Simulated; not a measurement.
# EuC2N2Cl2, LDA: a self-consistent calculation at fixed positions

Program: an electronic-structure code (development build), plane waves with its own PAW datasets. The system is an isolated atom, molecule or cluster in a periodic box.

## Input

Lengths are in Å, energies in eV and positions fractional. Keys for the starting density, mixing and convergence are left out.

```yaml
crystal:
  lattice:
    - [16.026794, 0.0, 0.0]
    - [0.0, 15.709552, 0.0]
    - [0.0, 0.0, 15.306696]
  atoms:
    - { symbol: Eu, position: [0.486334954, 0.519066954, 0.484100802], spin: 7 }
    - { symbol: C, position: [0.612904078, 0.513845097, 0.595578317] }
    - { symbol: "N", position: [0.66088024, 0.507984686, 0.644926468] }
    - { symbol: C, position: [0.405088635, 0.394000431, 0.577676133] }
    - { symbol: "N", position: [0.367822264, 0.345968019, 0.619455597] }
    - { symbol: Cl, position: [0.33911976, 0.521526009, 0.355073532] }
    - { symbol: Cl, position: [0.576601621, 0.654031981, 0.382545516] }
kpoints:
  mp_grid: { grid: [1, 1, 1], shift: [0.0, 0.0, 0.0] }
magnetization:
  spin_polarized: true
scf:
  occupations: { method: cold, width: 0.0129 }
hamiltonian:
  pseudopotentials: { kind: paw }
  xc: lda
basis:
  ecutwfc: 420
```

## Result

- Free energy: -11881.7785 eV per cell, -1697.3969 eV per atom (its zero depends on the PAW datasets)
- Energy extrapolated to zero smearing: -11881.7785 eV per cell
- Valence electrons: 49
- k-points at the start of the run: 1
- Spin: collinear
- Total spin moment of the cell: about 5.0 μB

Electrons near each atom are the smooth valence density's integral over a sphere (radii in Å: Eu 1.40, C 1.06, N 1.02, Cl 1.28). The spheres may overlap, only waves up to 11 Å⁻¹ are summed, and the values aren't ionic charges. The spin moments are the program's own, from other spheres that don't overlap.

| Atom | Electrons | Spin moment, μB |
|---|---|---|
| Eu 1 | 14.51 | 6.44 |
| C 2 | 4.85 | -0.04 |
| N 3 | 5.39 | -0.05 |
| C 4 | 4.51 | -0.05 |
| N 5 | 5.18 | -0.07 |
| Cl 6 | 5.97 | -0.44 |
| Cl 7 | 5.98 | -0.40 |

Long-wave Fourier components of the smooth valence density, as its integral over the cell times exp(-iG·r), in electrons:

| h k l | d, Å | Re | Im |
|---|---|---|---|
| 1 0 0 | 16.027 | -38.1 | -3.11 |
| 0 1 0 | 15.710 | -41.6 | 2.51 |
| 0 0 1 | 15.307 | -38.7 | -0.14 |
| 1 1 0 | 11.219 | 25.7 | -0.66 |
| 1 -1 0 | 11.219 | 38.8 | 5.16 |
| 1 0 1 | 11.069 | 27.4 | 3.32 |
| 1 0 -1 | 11.069 | 35.1 | 1.59 |
| 0 1 1 | 10.963 | 41.4 | -1.93 |
| 0 1 -1 | 10.963 | 24.9 | -1.74 |
| 1 1 1 | 9.049 | -22.5 | -1.80 |
| 1 1 -1 | 9.049 | -21.5 | 2.68 |
| 1 -1 1 | 9.049 | -19.6 | -2.49 |
| 1 -1 -1 | 9.049 | -44.1 | -5.55 |
| 2 0 0 | 8.013 | 14.8 | 3.28 |

This state isn't known to be the ground state.
